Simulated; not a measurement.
# Lu, a composed functional: a self-consistent calculation at fixed positions

Program: an electronic-structure code (development build), plane waves with its own PAW datasets. The system is an isolated atom, molecule or cluster in a periodic box.

## Input

Lengths are in Å, energies in eV and positions fractional. Keys for the starting density, mixing and convergence are left out.

```yaml
crystal:
  lattice:
    - [10.999967, 0.0, 0.0]
    - [0.0, 10.999967, 0.0]
    - [0.0, 0.0, 10.999967]
  atoms:
    - { symbol: Lu, position: [0.5, 0.5, 0.5], spin: 1.0 }
kpoints:
  mp_grid: { grid: [1, 1, 1], shift: [0.0, 0.0, 0.0] }
magnetization:
  spin_polarized: true
scf:
  occupations: { method: fermi_dirac, width: 0.0238 }
hamiltonian:
  pseudopotentials: { kind: paw }
  xc: { exchange: r2scan, correlation: pbe }
basis:
  ecutwfc: 500
```

## Result

- Free energy: -14736.7980 eV per cell, -14736.7980 eV per atom (its zero depends on the PAW datasets)
- Energy extrapolated to zero smearing: -14736.7980 eV per cell
- Valence electrons: 25
- k-points at the start of the run: 1 (the crystal's symmetry wasn't imposed)
- Spin: collinear
- Total spin moment of the cell: about 1.0 μB

Electrons near each atom are the smooth valence density's integral over a sphere (radii in Å: Lu 1.40). The spheres may overlap, only waves up to 11 Å⁻¹ are summed, and the values aren't ionic charges. The spin moments are the program's own, from other spheres that don't overlap.

| Atom | Electrons | Spin moment, μB |
|---|---|---|
| Lu 1 | 22.72 | 1.00 |

Long-wave Fourier components of the smooth valence density, as its integral over the cell times exp(-iG·r), in electrons:

| h k l | d, Å | Re | Im |
|---|---|---|---|
| 0 0 1 | 11.000 | -24.0 | 0.00 |
| 0 1 0 | 11.000 | -24.0 | 0.00 |
| 1 0 0 | 11.000 | -24.1 | 0.00 |
| 0 1 1 | 7.778 | 23.1 | 0.00 |
| 0 1 -1 | 7.778 | 23.1 | 0.00 |
| 1 0 1 | 7.778 | 23.2 | 0.00 |
| 1 0 -1 | 7.778 | 23.2 | 0.00 |
| 1 1 0 | 7.778 | 23.2 | 0.00 |
| 1 -1 0 | 7.778 | 23.2 | 0.00 |
| 1 1 1 | 6.351 | -22.4 | 0.00 |
| 1 1 -1 | 6.351 | -22.4 | 0.00 |
| 1 -1 1 | 6.351 | -22.4 | 0.00 |
| 1 -1 -1 | 6.351 | -22.4 | 0.00 |
| 0 0 2 | 5.500 | 21.7 | 0.00 |

This state isn't known to be the ground state.
